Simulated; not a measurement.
# Cu3Si2, r2SCAN +U with spin-orbit coupling: a self-consistent calculation at fixed positions

Program: an electronic-structure code (development build), plane waves with its own PAW datasets. The cell is a crystal's, with a point defect. It was generated, and needn't be a real material.

## Input

Lengths are in Å, energies in eV and positions fractional. Keys for the starting density, mixing and convergence are left out.

```yaml
crystal:
  lattice:
    - [-0.052378, 3.923176, 0.007973]
    - [3.86439, -0.052378, 0.06205]
    - [1.828549, 1.925447, -4.729568]
  atoms:
    - { symbol: Cu, position: [0.399261, 0.413334, 0.232346], spin: 1, spin_axis: [0.33712, 0.35499, -0.87197] }
    - { symbol: Si, position: [0.609219, 0.618143, 0.776741] }
    - { symbol: Cu, position: [0.973761, 0.974403, 0.010481], spin: 1, spin_axis: [0.33712, 0.35499, -0.87197] }
    - { symbol: Cu, position: [0.788138, 0.263861, 0.477001], spin: 1, spin_axis: [0.33712, 0.35499, -0.87197] }
    - { symbol: Si, position: [0.279919, 0.761958, 0.504981] }
kpoints:
  mp_grid: { grid: [5, 5, 4], shift: [0.5, 0.0, 0.5] }
magnetization:
  noncollinear: true
  spin_orbit: true
scf:
  occupations: { method: fermi_dirac, width: 0.0868 }
hamiltonian:
  pseudopotentials: { kind: paw_fr }
  xc: r2scan
  hubbard:
    projectors: all-electron-ortho-atomic
    sites: [{ species: Cu, l: d, u_eff: 4.93 }]
basis:
  ecutwfc: 500
```

## Result

- Free energy: -21162.6649 eV per cell, -4232.5330 eV per atom (its zero depends on the PAW datasets)
- Energy extrapolated to zero smearing: -21162.6447 eV per cell
- Valence electrons: 65
- k-points at the start of the run: 100
- Spin: spinor wavefunctions, with every site's spin moment under 0.01 μB

Electrons near each atom are the smooth valence density's integral over a sphere (radii in Å: Cu 1.40, Si 1.40). The spheres may overlap, only waves up to 11 Å⁻¹ are summed, and the values aren't ionic charges.

| Atom | Electrons |
|---|---|
| Cu 1 | 19.15 |
| Si 2 | 3.70 |
| Cu 3 | 18.18 |
| Cu 4 | 18.86 |
| Si 5 | 3.55 |

Eigenvalues of the Hubbard occupation matrices (spin and orbital together):

- Cu 1 3d: 0.97 0.97 0.97 0.97 0.98 0.98 0.98 0.98 0.99 0.99
- Cu 3 3d: 0.98 0.98 0.99 0.99 0.99 0.99 0.99 0.99 0.99 0.99
- Cu 4 3d: 0.97 0.97 0.98 0.98 0.98 0.98 0.99 0.99 0.99 0.99

Long-wave Fourier components of the smooth valence density, as its integral over the cell times exp(-iG·r), in electrons:

| h k l | d, Å | Re | Im |
|---|---|---|---|
| 0 0 1 | 4.763 | 0.03 | -18.0 |
| 1 0 0 | 3.633 | 4.93 | 8.00 |
| 1 0 1 | 3.621 | 2.60 | -2.01 |
| 0 1 0 | 3.620 | -0.42 | -18.5 |
| 0 1 1 | 3.539 | 3.69 | 26.9 |
| 1 -1 0 | 2.790 | 14.2 | 3.63 |
| 1 1 1 | 2.715 | 13.2 | 2.48 |
| 0 1 -1 | 2.493 | 21.8 | 3.83 |
| 1 0 -1 | 2.474 | 14.9 | -19.7 |
| 1 0 2 | 2.462 | 21.3 | 22.7 |
| 1 -1 1 | 2.428 | 29.2 | -13.4 |
| 0 1 2 | 2.414 | 25.3 | -3.35 |
| 1 -1 -1 | 2.386 | 26.1 | 9.59 |
| 1 1 0 | 2.386 | 29.9 | 11.4 |

This state isn't known to be the ground state.
